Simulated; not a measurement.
# TiS2LiSe, r2SCAN: a self-consistent calculation at fixed positions

Program: an electronic-structure code (development build), plane waves with its own PAW datasets. The cell is a crystal's, with a point defect. It was generated, and needn't be a real material.

## Input

Lengths are in Å, energies in eV and positions fractional. Keys for the starting density, mixing and convergence are left out.

```yaml
crystal:
  lattice:
    - [1.994006, 3.411474, 0.011529]
    - [-1.88896, 3.350826, -0.006135]
    - [0.030769, 0.005425, 6.866165]
  atoms:
    - { symbol: Ti, position: [0.974083, 0.069301, 0.992071] }
    - { symbol: S, position: [0.282182, 0.349567, 0.211456] }
    - { symbol: S, position: [0.65819, 0.654618, 0.769565] }
    - { symbol: Li, position: [0.984329, 0.032359, 0.498042] }
    - { symbol: Se, position: [0.34623, 0.290399, 0.721544] }
kpoints:
  mp_grid: { grid: [5, 5, 3], shift: [0.5, 0.5, 0.0] }
magnetization:
  spin_polarized: false
scf:
  occupations: { method: fermi_dirac }
  lower_state_search: "off"
hamiltonian:
  pseudopotentials: { kind: paw }
  xc: r2scan
basis:
  ecutwfc: 500
```

## Result

- Free energy: -10000.4216 eV per cell, -2000.0843 eV per atom (its zero depends on the PAW datasets)
- Energy extrapolated to zero smearing: -10000.3741 eV per cell
- Valence electrons: 43
- k-points at the start of the run: 38
- Spin: not polarised

Electrons near each atom are the smooth valence density's integral over a sphere (radii in Å: Ti 1.40, S 1.32, Li 1.40, Se 1.40). The spheres may overlap, only waves up to 11 Å⁻¹ are summed, and the values aren't ionic charges.

| Atom | Electrons |
|---|---|
| Ti 1 | 10.65 |
| S 2 | 5.29 |
| S 3 | 5.82 |
| Li 4 | 2.52 |
| Se 5 | 15.57 |

Long-wave Fourier components of the smooth valence density, as its integral over the cell times exp(-iG·r), in electrons:

| h k l | d, Å | Re | Im |
|---|---|---|---|
| 0 0 1 | 6.866 | 7.32 | 14.9 |
| 0 0 2 | 3.433 | -7.24 | -4.00 |
| 1 0 0 | 3.412 | 0.69 | -8.72 |
| 1 1 0 | 3.380 | -1.53 | 5.91 |
| 0 1 0 | 3.322 | 2.44 | -15.0 |
| 1 0 1 | 3.066 | 10.2 | -4.47 |
| 1 0 -1 | 3.045 | 2.22 | 8.91 |
| 1 1 1 | 3.034 | 2.25 | -8.97 |
| 1 1 -1 | 3.031 | 9.62 | 2.76 |
| 0 1 -1 | 2.998 | -1.66 | 1.25 |
| 0 1 1 | 2.982 | 11.0 | -3.38 |
| 1 0 2 | 2.431 | 9.71 | 10.8 |
| 1 1 2 | 2.410 | 18.0 | -4.78 |
| 1 0 -2 | 2.410 | 17.3 | 5.85 |

This state isn't known to be the ground state.
